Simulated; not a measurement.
# Ho2Cl2O4H4, r2SCAN: a self-consistent calculation at fixed positions

Program: an electronic-structure code (development build), plane waves with its own PAW datasets. The cell is strained, with displaced atoms. It was generated, and needn't be a real material.

## Input

Lengths are in Å, energies in eV and positions fractional. Keys for the starting density, mixing and convergence are left out.

```yaml
crystal:
  lattice:
    - [6.352419, 0.036173, -0.015673]
    - [0.021089, 3.708441, -0.006505]
    - [-1.99932, -0.022653, 6.456195]
  atoms:
    - { symbol: Ho, position: [0.293152, 0.247919, 0.120533] }
    - { symbol: Ho, position: [0.71826, 0.763033, 0.890576] }
    - { symbol: Cl, position: [0.230833, 0.750197, 0.433465] }
    - { symbol: Cl, position: [0.759942, 0.243416, 0.573068] }
    - { symbol: O, position: [0.10505, 0.746643, 0.906637] }
    - { symbol: O, position: [0.901246, 0.262425, 0.092129] }
    - { symbol: H, position: [0.128024, 0.757106, 0.766061] }
    - { symbol: H, position: [0.876526, 0.243643, 0.23265] }
    - { symbol: O, position: [0.549743, 0.763787, 0.163753] }
    - { symbol: O, position: [0.447835, 0.236563, 0.831183] }
    - { symbol: H, position: [0.657967, 0.752164, 0.308211] }
    - { symbol: H, position: [0.336914, 0.246265, 0.690226] }
kpoints:
  mp_grid: { grid: [3, 5, 3], shift: [0.0, 0.0, 0.0] }
magnetization:
  spin_polarized: false
scf:
  occupations: { method: fermi_dirac, width: 0.1263 }
  lower_state_search: standard
hamiltonian:
  pseudopotentials: { kind: paw }
  xc: r2scan
basis:
  ecutwfc: 500
```

## Result

- Free energy: -27175.9966 eV per cell, -2264.6664 eV per atom (its zero depends on the PAW datasets)
- Energy extrapolated to zero smearing: -27175.5239 eV per cell
- Valence electrons: 84
- k-points at the start of the run: 23
- Spin: not polarised

Electrons near each atom are the smooth valence density's integral over a sphere (radii in Å: Ho 1.40, Cl 1.28, O 0.95, H 0.66). The spheres may overlap, only waves up to 11 Å⁻¹ are summed, and the values aren't ionic charges.

| Atom | Electrons |
|---|---|
| Ho 1 | 18.67 |
| Ho 2 | 18.69 |
| Cl 3 | 6.24 |
| Cl 4 | 6.24 |
| O 5 | 5.84 |
| O 6 | 5.85 |
| H 7 | 0.95 |
| H 8 | 0.94 |
| O 9 | 5.84 |
| O 10 | 5.83 |
| H 11 | 0.94 |
| H 12 | 0.96 |

Long-wave Fourier components of the smooth valence density, as its integral over the cell times exp(-iG·r), in electrons:

| h k l | d, Å | Re | Im |
|---|---|---|---|
| 0 0 1 | 6.451 | 31.5 | -0.59 |
| 1 0 0 | 6.063 | -8.76 | 0.03 |
| 1 0 -1 | 5.271 | 13.9 | 0.16 |
| 1 0 1 | 3.879 | -19.8 | 1.54 |
| 0 1 0 | 3.708 | 2.07 | -0.03 |
| 1 0 -2 | 3.282 | 20.6 | 0.55 |
| 0 0 2 | 3.226 | 5.75 | -0.57 |
| 0 1 -1 | 3.220 | 13.2 | -0.16 |
| 0 1 1 | 3.210 | -11.4 | 1.49 |
| 1 1 0 | 3.177 | -18.3 | 1.99 |
| 1 -1 0 | 3.150 | 15.5 | -0.12 |
| 2 0 -1 | 3.126 | -13.6 | 1.72 |
| 1 1 -1 | 3.049 | -14.5 | -0.14 |
| 2 0 0 | 3.032 | -21.5 | 1.33 |

This state isn't known to be the ground state.
